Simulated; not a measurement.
# Y3Li3Pb3, HSE06: a self-consistent calculation at fixed positions

Program: an electronic-structure code (development build), plane waves with its own PAW datasets. The cell is a known structure type with other elements put in, then strained and with its atoms displaced. It was generated, and needn't be a real material.

## Input

Lengths are in Å, energies in eV and positions fractional. Keys for the starting density, mixing and convergence are left out.

```yaml
crystal:
  lattice:
    - [2.477322, 4.417806, 0.006734]
    - [-2.371352, 4.356624, 0.002514]
    - [0.009369, 0.011857, 11.025022]
  atoms:
    - { symbol: "Y", position: [0.038851, 0.947629, 0.325689] }
    - { symbol: "Y", position: [0.995998, 0.072868, 0.690481] }
    - { symbol: "Y", position: [0.080704, 0.963373, 0.959237] }
    - { symbol: Li, position: [0.307123, 0.309996, 0.212157] }
    - { symbol: Li, position: [0.337303, 0.326253, 0.79465] }
    - { symbol: Li, position: [0.634918, 0.648643, 0.514871] }
    - { symbol: Pb, position: [0.672787, 0.653032, 0.173346] }
    - { symbol: Pb, position: [0.697644, 0.705616, 0.825078] }
    - { symbol: Pb, position: [0.304352, 0.299233, 0.509184] }
kpoints:
  mp_grid: { grid: [3, 3, 1], shift: [0, 0, 0] }
magnetization:
  spin_polarized: false
scf:
  occupations: { method: methfessel_paxton, width: 0.0319 }
hamiltonian:
  pseudopotentials: { kind: paw }
  xc: hse06
basis:
  ecutwfc: 420
```

## Result

The hybrid ran on the mesh above. Its free energy and density were then corrected to a 4×4×2 mesh, by adding the change that a PBE run showed between the two meshes.

- Free energy: -47900.8258 eV per cell, -5322.3140 eV per atom (its zero depends on the PAW datasets)
- Valence electrons: 84
- k-points at the start of the run: 5
- Spin: not polarised

Electrons near each atom are the smooth valence density's integral over a sphere (radii in Å: Y 1.40, Li 1.40, Pb 1.40). The spheres may overlap, only waves up to 11 Å⁻¹ are summed, and the values aren't ionic charges.

| Atom | Electrons |
|---|---|
| Y 1 | 8.69 |
| Y 2 | 8.86 |
| Y 3 | 8.77 |
| Li 4 | 2.72 |
| Li 5 | 2.85 |
| Li 6 | 2.68 |
| Pb 7 | 12.12 |
| Pb 8 | 12.26 |
| Pb 9 | 12.14 |

Long-wave Fourier components of the smooth valence density, as its integral over the cell times exp(-iG·r), in electrons:

| h k l | d, Å | Re | Im |
|---|---|---|---|
| 0 0 1 | 11.025 | -1.01 | 4.08 |
| 0 0 2 | 5.513 | -7.52 | 3.45 |
| 1 1 0 | 4.386 | -3.68 | -12.1 |
| 1 0 0 | 4.288 | 5.67 | 1.66 |
| 0 1 0 | 4.199 | 5.33 | 6.82 |
| 1 1 1 | 4.078 | 3.33 | -12.3 |
| 1 1 -1 | 4.073 | 2.29 | -8.84 |
| 1 0 1 | 4.000 | -0.27 | 14.8 |
| 1 0 -1 | 3.993 | 2.07 | 9.52 |
| 0 1 -1 | 3.925 | -2.10 | 12.0 |
| 0 1 1 | 3.924 | 4.65 | 19.5 |
| 0 0 3 | 3.675 | -15.5 | 4.55 |
| 1 1 2 | 3.436 | -4.66 | 10.4 |
| 1 1 -2 | 3.429 | 2.57 | 5.51 |

This state isn't known to be the ground state.
